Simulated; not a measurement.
# GeMn2Cl4Co, r2SCAN with spin-orbit coupling: a self-consistent calculation at fixed positions

Program: an electronic-structure code (development build), plane waves with its own PAW datasets. The cell is a known structure type with other elements put in, at an estimated volume. It was generated, and needn't be a real material.

## Input

Lengths are in Å, energies in eV and positions fractional. Keys for the starting density, mixing and convergence are left out.

```yaml
crystal:
  lattice:
    - [0.0, 5.578992, 0.0]
    - [5.578992, 0.0, 0.0]
    - [2.789496, 2.789496, -5.363964]
  atoms:
    - { symbol: Ge, position: [0.5, 0.5, 0.0] }
    - { symbol: Mn, position: [0.25, 0.75, 0.5], spin: 4.5, spin_axis: [-0.83014, -0.2189, 0.51279] }
    - { symbol: Mn, position: [0.75, 0.25, 0.5], spin: 4.5, spin_axis: [-0.83014, -0.2189, 0.51279] }
    - { symbol: Cl, position: [0.4042, 0.4042, 0.7326] }
    - { symbol: Cl, position: [0.5958, 0.1368, 0.2674] }
    - { symbol: Cl, position: [0.8632, 0.8632, 0.7326] }
    - { symbol: Cl, position: [0.1368, 0.5958, 0.2674] }
    - { symbol: Co, position: [0.0, 0.0, 0.0], spin: 3, spin_axis: [-0.83014, -0.2189, 0.51279] }
kpoints:
  mp_grid: { grid: [4, 4, 4], shift: [0.0, 0.0, 0.5] }
magnetization:
  noncollinear: true
  spin_orbit: true
scf:
  occupations: { method: methfessel_paxton, width: 0.1279 }
hamiltonian:
  pseudopotentials: { kind: paw_fr }
  xc: r2scan
basis:
  ecutwfc: 500
```

## Result

- Free energy: -21567.1681 eV per cell, -2695.8960 eV per atom (its zero depends on the PAW datasets)
- Energy extrapolated to zero smearing: -21567.1692 eV per cell
- Valence electrons: 89
- k-points at the start of the run: 64
- Spin: spinor wavefunctions
- Total spin moment of the cell: about (-7.5, -2.0, 4.6) μB

Electrons near each atom are the smooth valence density's integral over a sphere (radii in Å: Ge 1.40, Mn 1.40, Cl 1.28, Co 1.39). The spheres may overlap, only waves up to 11 Å⁻¹ are summed, and the values aren't ionic charges. The spin moments are the program's own, under a smooth weight round each atom that overlaps its neighbours', so an atom can show some of a neighbour's spin and they needn't add up to the total.

| Atom | Electrons | Spin moment (x, y, z), μB |
|---|---|---|
| Ge 1 | 13.08 | 0.13, 0.04, -0.08 |
| Mn 2 | 14.24 | -3.08, -0.81, 1.90 |
| Mn 3 | 14.24 | -3.08, -0.81, 1.90 |
| Cl 4 | 6.42 | -0.05, -0.01, 0.03 |
| Cl 5 | 6.42 | -0.05, -0.01, 0.03 |
| Cl 6 | 6.42 | -0.05, -0.01, 0.03 |
| Cl 7 | 6.42 | -0.05, -0.01, 0.03 |
| Co 8 | 16.00 | -1.44, -0.38, 0.89 |

Long-wave Fourier components of the smooth valence density, as its integral over the cell times exp(-iG·r), in electrons:

| h k l | d, Å | Re | Im |
|---|---|---|---|
| 0 0 1 | 5.364 | -1.21 | 0.00 |
| 0 1 0 | 4.950 | 1.33 | 0.00 |
| 0 1 1 | 4.950 | 1.33 | 0.00 |
| 1 0 0 | 4.950 | 1.33 | 0.00 |
| 1 0 1 | 4.950 | 1.33 | 0.00 |
| 1 1 1 | 3.945 | 1.69 | 0.00 |
| 1 -1 0 | 3.945 | 1.69 | 0.00 |
| 1 1 0 | 3.178 | 44.3 | 14.5 |
| 1 1 2 | 3.178 | 44.3 | -14.5 |
| 1 -1 1 | 3.178 | 44.3 | 14.5 |
| 1 -1 -1 | 3.178 | 44.3 | -14.5 |
| 0 1 2 | 3.011 | 4.41 | 0.00 |
| 0 1 -1 | 3.011 | 4.41 | 0.00 |
| 1 0 2 | 3.011 | 4.41 | 0.00 |

This state isn't known to be the ground state.
